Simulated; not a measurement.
# Pt2S4Cl4Mg2, a composed functional: a self-consistent calculation at fixed positions

Program: an electronic-structure code (development build), plane waves with its own PAW datasets. The cell is a stack of two films. It was generated, and needn't be a real material.

## Input

Lengths are in Å, energies in eV and positions fractional. Keys for the starting density, mixing and convergence are left out.

```yaml
crystal:
  lattice:
    - [3.405207, 0.033607, -0.031399]
    - [1.673498, -2.870164, -0.017631]
    - [-0.197764, 0.014046, 22.485382]
  atoms:
    - { symbol: Pt, position: [0.687354, 0.177859, 0.108094] }
    - { symbol: Pt, position: [0.688034, 0.184615, 0.328515] }
    - { symbol: S, position: [0.994293, 0.518651, 0.166372] }
    - { symbol: S, position: [0.978926, 0.541025, 0.387578] }
    - { symbol: S, position: [0.317395, 0.878631, 0.056289] }
    - { symbol: S, position: [0.323255, 0.879685, 0.27748] }
    - { symbol: Cl, position: [0.942996, 0.527181, 0.537361] }
    - { symbol: Cl, position: [0.588906, 0.218133, 0.805565] }
    - { symbol: Cl, position: [0.258388, 0.895525, 0.634936] }
    - { symbol: Cl, position: [0.921043, 0.552618, 0.898614] }
    - { symbol: Mg, position: [0.611004, 0.209166, 0.58932] }
    - { symbol: Mg, position: [0.263369, 0.872502, 0.851021] }
kpoints:
  mp_grid: { grid: [6, 6, 1], shift: [0.0, 0.5, 0.5] }
magnetization:
  spin_polarized: false
scf:
  occupations: { method: fermi_dirac, width: 0.1052 }
  lower_state_search: "off"
hamiltonian:
  pseudopotentials: { kind: paw }
  xc: { exchange: slater, correlation: lda }
basis:
  ecutwfc: 420
```

## Result

- Free energy: -35957.2815 eV per cell, -2996.4401 eV per atom (its zero depends on the PAW datasets)
- Energy extrapolated to zero smearing: -35957.2778 eV per cell
- Valence electrons: 108
- k-points at the start of the run: 18
- Spin: not polarised

Electrons near each atom are the smooth valence density's integral over a sphere (radii in Å: Pt 1.40, S 1.32, Cl 1.28, Mg 1.40). The spheres may overlap, only waves up to 11 Å⁻¹ are summed, and the values aren't ionic charges.

| Atom | Electrons |
|---|---|
| Pt 1 | 17.66 |
| Pt 2 | 17.67 |
| S 3 | 5.55 |
| S 4 | 5.52 |
| S 5 | 5.70 |
| S 6 | 5.74 |
| Cl 7 | 6.43 |
| Cl 8 | 6.49 |
| Cl 9 | 6.48 |
| Cl 10 | 6.47 |
| Mg 11 | 10.17 |
| Mg 12 | 10.31 |

Long-wave Fourier components of the smooth valence density, as its integral over the cell times exp(-iG·r), in electrons:

| h k l | d, Å | Re | Im |
|---|---|---|---|
| 0 0 1 | 22.483 | 2.53 | -13.0 |
| 0 0 2 | 11.241 | -5.52 | -1.99 |
| 0 0 3 | 7.494 | -3.22 | 4.87 |
| 0 0 4 | 5.621 | -41.0 | -39.9 |
| 0 0 5 | 4.497 | -12.7 | 6.52 |
| 0 0 6 | 3.747 | 2.93 | 7.26 |
| 0 0 7 | 3.212 | 3.88 | -1.40 |
| 1 0 0 | 2.958 | -8.13 | 14.3 |
| 1 0 -1 | 2.939 | -15.0 | -4.07 |
| 1 0 1 | 2.928 | 14.9 | -3.83 |
| 1 1 0 | 2.907 | 15.0 | 11.5 |
| 1 1 -1 | 2.889 | -6.16 | -1.78 |
| 0 1 0 | 2.886 | 11.0 | -16.0 |
| 1 1 1 | 2.877 | 12.3 | -7.72 |

This state isn't known to be the ground state.
